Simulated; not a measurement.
# YbGe2Ag2, ωPBEh: a self-consistent calculation at fixed positions

Program: an electronic-structure code (development build), plane waves with its own PAW datasets. The cell is a known structure type with other elements put in, then strained and with its atoms displaced. It was generated, and needn't be a real material.

## Input

Lengths are in Å, energies in eV and positions fractional. Keys for the starting density, mixing and convergence are left out.

```yaml
crystal:
  lattice:
    - [-0.005335, 4.528784, 0.060441]
    - [4.400272, -0.005335, 0.099023]
    - [2.081886, 2.191176, -5.089456]
  atoms:
    - { symbol: Yb, position: [0.978176, 0.999022, 0.007353] }
    - { symbol: Ge, position: [0.3898, 0.362609, 0.265962] }
    - { symbol: Ge, position: [0.606265, 0.664284, 0.72924] }
    - { symbol: Ag, position: [0.740785, 0.269846, 0.490081] }
    - { symbol: Ag, position: [0.276987, 0.769902, 0.502405] }
kpoints:
  mp_grid: { grid: [3, 3, 2], shift: [0, 0, 0] }
magnetization:
  spin_polarized: false
scf:
  occupations: { method: fermi_dirac }
hamiltonian:
  pseudopotentials: { kind: paw }
  xc: wpbeh
basis:
  ecutwfc: 420
```

## Result

The hybrid ran on the mesh above. Its free energy and density were then corrected to a 4×5×4 mesh, by adding the change that a PBE run showed between the two meshes.

- Free energy: -37559.3848 eV per cell, -7511.8770 eV per atom (its zero depends on the PAW datasets)
- Valence electrons: 90
- k-points at the start of the run: 10
- Spin: not polarised

Electrons near each atom are the smooth valence density's integral over a sphere (radii in Å: Yb 1.40, Ge 1.40, Ag 1.40). The spheres may overlap, only waves up to 11 Å⁻¹ are summed, and the values aren't ionic charges.

| Atom | Electrons |
|---|---|
| Yb 1 | 22.00 |
| Ge 2 | 13.09 |
| Ge 3 | 13.12 |
| Ag 4 | 18.35 |
| Ag 5 | 18.37 |

Long-wave Fourier components of the smooth valence density, as its integral over the cell times exp(-iG·r), in electrons:

| h k l | d, Å | Re | Im |
|---|---|---|---|
| 0 0 1 | 5.164 | -14.9 | -1.77 |
| 1 0 0 | 4.189 | -1.99 | 2.63 |
| 0 1 0 | 4.113 | 6.06 | 1.23 |
| 1 0 1 | 4.106 | 11.6 | 1.26 |
| 0 1 1 | 3.982 | 1.34 | 0.51 |
| 1 -1 0 | 3.159 | 9.92 | 2.28 |
| 1 1 1 | 3.149 | 11.1 | 4.58 |
| 1 0 -1 | 2.777 | 30.4 | 2.70 |
| 0 1 -1 | 2.772 | 32.7 | -0.91 |
| 1 1 0 | 2.752 | 37.5 | -1.91 |
| 1 -1 1 | 2.711 | 31.7 | 2.68 |
| 1 0 2 | 2.705 | 27.4 | 1.43 |
| 1 -1 -1 | 2.679 | 40.9 | 3.98 |
| 0 1 2 | 2.653 | 30.5 | -2.19 |

This state isn't known to be the ground state.
